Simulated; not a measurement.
# H3V6, PBE: a self-consistent calculation at fixed positions

Program: an electronic-structure code (development build), plane waves with its own PAW datasets. The cell is a known structure type with other elements put in, then strained and with its atoms displaced. It was generated, and needn't be a real material.

## Input

Lengths are in Å, energies in eV and positions fractional. Keys for the starting density, mixing and convergence are left out.

```yaml
crystal:
  lattice:
    - [4.418375, -0.01963, 0.029035]
    - [-2.226187, 3.81124, -0.015579]
    - [0.040444, -0.001707, 6.230908]
  atoms:
    - { symbol: H, position: [0.502213, 0.494939, 0.168251] }
    - { symbol: H, position: [0.00046, 0.495793, 0.835845] }
    - { symbol: H, position: [0.495779, 0.996141, 0.504665] }
    - { symbol: V, position: [0.84473, 0.169277, 0.169398] }
    - { symbol: V, position: [0.665819, 0.832384, 0.832067] }
    - { symbol: V, position: [0.84241, 0.676054, 0.501559] }
    - { symbol: V, position: [0.167067, 0.833726, 0.169092] }
    - { symbol: V, position: [0.32406, 0.169633, 0.835433] }
    - { symbol: V, position: [0.160177, 0.318245, 0.498775] }
kpoints:
  mp_grid: { grid: [5, 5, 3], shift: [0.5, 0.5, 0.5] }
magnetization:
  spin_polarized: false
scf:
  occupations: { method: fermi_dirac }
  lower_state_search: "off"
hamiltonian:
  pseudopotentials: { kind: paw }
  xc: pbe
basis:
  ecutwfc: 420
```

## Result

- Free energy: -17515.9239 eV per cell, -1946.2138 eV per atom (its zero depends on the PAW datasets)
- Energy extrapolated to zero smearing: -17515.7059 eV per cell
- Valence electrons: 81
- k-points at the start of the run: 38
- Spin: not polarised

Electrons near each atom are the smooth valence density's integral over a sphere (radii in Å: H 0.66, V 1.40). The spheres may overlap, only waves up to 11 Å⁻¹ are summed, and the values aren't ionic charges.

| Atom | Electrons |
|---|---|
| H 1 | 0.52 |
| H 2 | 0.52 |
| H 3 | 0.52 |
| V 4 | 12.39 |
| V 5 | 12.37 |
| V 6 | 12.41 |
| V 7 | 12.39 |
| V 8 | 12.38 |
| V 9 | 12.42 |

Long-wave Fourier components of the smooth valence density, as its integral over the cell times exp(-iG·r), in electrons:

| h k l | d, Å | Re | Im |
|---|---|---|---|
| 0 0 1 | 6.231 | -0.27 | -0.18 |
| 1 -1 0 | 3.835 | 10.7 | 0.37 |
| 1 0 0 | 3.805 | 10.9 | -0.77 |
| 0 1 0 | 3.801 | 10.1 | -0.33 |
| 1 -1 1 | 3.283 | -8.14 | 14.9 |
| 1 0 1 | 3.263 | -8.90 | -14.8 |
| 1 -1 -1 | 3.249 | -7.90 | -14.0 |
| 0 1 -1 | 3.246 | 15.2 | 0.04 |
| 0 1 1 | 3.244 | 14.6 | -0.23 |
| 1 0 -1 | 3.232 | -8.31 | 14.0 |
| 0 0 2 | 3.115 | -0.40 | 0.28 |
| 1 -1 2 | 2.432 | 6.33 | 10.5 |
| 1 0 2 | 2.424 | 6.68 | -11.1 |
| 0 1 -2 | 2.410 | -12.1 | -0.27 |

This state isn't known to be the ground state.
